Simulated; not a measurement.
# SnTlK2Se4, PBE: a self-consistent calculation at fixed positions

Program: an electronic-structure code (development build), plane waves with its own PAW datasets. The cell is a known structure type with other elements put in, then strained and with its atoms displaced. It was generated, and needn't be a real material.

## Input

Lengths are in Å, energies in eV and positions fractional. Keys for the starting density, mixing and convergence are left out.

```yaml
crystal:
  lattice:
    - [-4.078144, 4.06064, 3.475113]
    - [4.060143, -4.091793, 3.490383]
    - [4.037078, 4.050728, -3.51128]
  atoms:
    - { symbol: Sn, position: [0.490385, 0.490049, 0.989396] }
    - { symbol: Tl, position: [0.022787, 0.040763, 0.052664] }
    - { symbol: K, position: [0.494326, 0.033025, 0.50782] }
    - { symbol: K, position: [0.985617, 0.478722, 0.501628] }
    - { symbol: Se, position: [0.526876, 0.510753, 0.64046] }
    - { symbol: Se, position: [0.444663, 0.073353, 0.020978] }
    - { symbol: Se, position: [0.884775, 0.910493, 0.337674] }
    - { symbol: Se, position: [0.101892, 0.465206, 0.02204] }
kpoints:
  mp_grid: { grid: [4, 4, 3], shift: [0.0, 0.0, 0.5] }
magnetization:
  spin_polarized: false
scf:
  occupations: { method: fermi_dirac }
  lower_state_search: "off"
hamiltonian:
  pseudopotentials: { kind: paw }
  xc: pbe
basis:
  ecutwfc: 420
```

## Result

- Free energy: -42425.0484 eV per cell, -5303.1310 eV per atom (its zero depends on the PAW datasets)
- Energy extrapolated to zero smearing: -42424.9966 eV per cell
- Valence electrons: 109
- k-points at the start of the run: 26
- Spin: not polarised

Electrons near each atom are the smooth valence density's integral over a sphere (radii in Å: Sn 1.40, Tl 1.40, K 1.40, Se 1.40). The spheres may overlap, only waves up to 11 Å⁻¹ are summed, and the values aren't ionic charges.

| Atom | Electrons |
|---|---|
| Sn 1 | 12.30 |
| Tl 2 | 11.34 |
| K 3 | 7.86 |
| K 4 | 7.84 |
| Se 5 | 15.05 |
| Se 6 | 14.92 |
| Se 7 | 15.07 |
| Se 8 | 14.98 |

Long-wave Fourier components of the smooth valence density, as its integral over the cell times exp(-iG·r), in electrons:

| h k l | d, Å | Re | Im |
|---|---|---|---|
| 1 -1 0 | 5.760 | 16.9 | 1.04 |
| 0 0 1 | 5.701 | 18.7 | -7.16 |
| 0 1 -1 | 5.308 | -3.81 | 9.94 |
| 1 0 -1 | 5.294 | -4.09 | 1.92 |
| 0 1 0 | 5.267 | -4.64 | -6.59 |
| 1 0 0 | 5.261 | -6.40 | -3.26 |
| 1 -1 1 | 4.055 | 2.20 | 1.19 |
| 1 -1 -1 | 4.048 | -4.38 | 3.46 |
| 1 1 -1 | 3.483 | -16.3 | -6.65 |
| 1 -2 1 | 3.234 | -4.70 | -33.5 |
| 2 -1 -1 | 3.225 | -2.37 | 31.1 |
| 1 -2 0 | 3.223 | -0.04 | -25.1 |
| 0 1 -2 | 3.220 | 1.99 | -28.3 |
| 2 -1 0 | 3.219 | -1.32 | 34.2 |

This state isn't known to be the ground state.
